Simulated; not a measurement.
# Ti, PBE: a self-consistent calculation at fixed positions

Program: an electronic-structure code (development build), plane waves with its own PAW datasets. The system is an isolated atom, molecule or cluster in a periodic box.

## Input

Lengths are in Å, energies in eV and positions fractional. Keys for the starting density, mixing and convergence are left out.

```yaml
crystal:
  lattice:
    - [5.883287, 0.0, 0.0]
    - [0.0, 7.090344, 0.0]
    - [0.0, 0.0, 8.608824]
  atoms:
    - { symbol: Ti, position: [0.294556, 0.890337, 0.513735] }
kpoints:
  mp_grid: { grid: [1, 1, 1], shift: [0.0, 0.0, 0.0] }
magnetization:
  spin_polarized: false
scf:
  occupations: { method: fermi_dirac }
  lower_state_search: "off"
hamiltonian:
  pseudopotentials: { kind: paw }
  xc: pbe
basis:
  ecutwfc: 420
```

## Result

- Free energy: -2493.9939 eV per cell, -2493.9939 eV per atom (its zero depends on the PAW datasets)
- Energy extrapolated to zero smearing: -2493.7304 eV per cell
- Valence electrons: 12
- k-points at the start of the run: 1
- Spin: not polarised

Electrons near each atom are the smooth valence density's integral over a sphere (radii in Å: Ti 1.40). The spheres may overlap, only waves up to 11 Å⁻¹ are summed, and the values aren't ionic charges.

| Atom | Electrons |
|---|---|
| Ti 1 | 10.25 |

Long-wave Fourier components of the smooth valence density, as its integral over the cell times exp(-iG·r), in electrons:

| h k l | d, Å | Re | Im |
|---|---|---|---|
| 0 0 1 | 8.609 | -10.9 | 0.95 |
| 0 1 0 | 7.090 | 8.12 | 6.69 |
| 1 0 0 | 5.883 | -2.73 | -9.50 |
| 0 1 1 | 5.473 | -8.09 | -5.57 |
| 0 1 -1 | 5.473 | -7.01 | -6.87 |
| 1 0 1 | 4.857 | 3.33 | 8.68 |
| 1 0 -1 | 4.857 | 1.79 | 9.13 |
| 1 1 0 | 4.528 | 3.59 | -8.28 |
| 1 -1 0 | 4.528 | -7.43 | -5.11 |
| 0 0 2 | 4.304 | 8.86 | -1.54 |
| 1 1 1 | 4.007 | -2.71 | 8.11 |
| 1 1 -1 | 4.007 | -4.06 | 7.53 |
| 1 -1 1 | 4.007 | 7.44 | 4.22 |
| 1 -1 -1 | 4.007 | 6.61 | 5.43 |

This state isn't known to be the ground state.
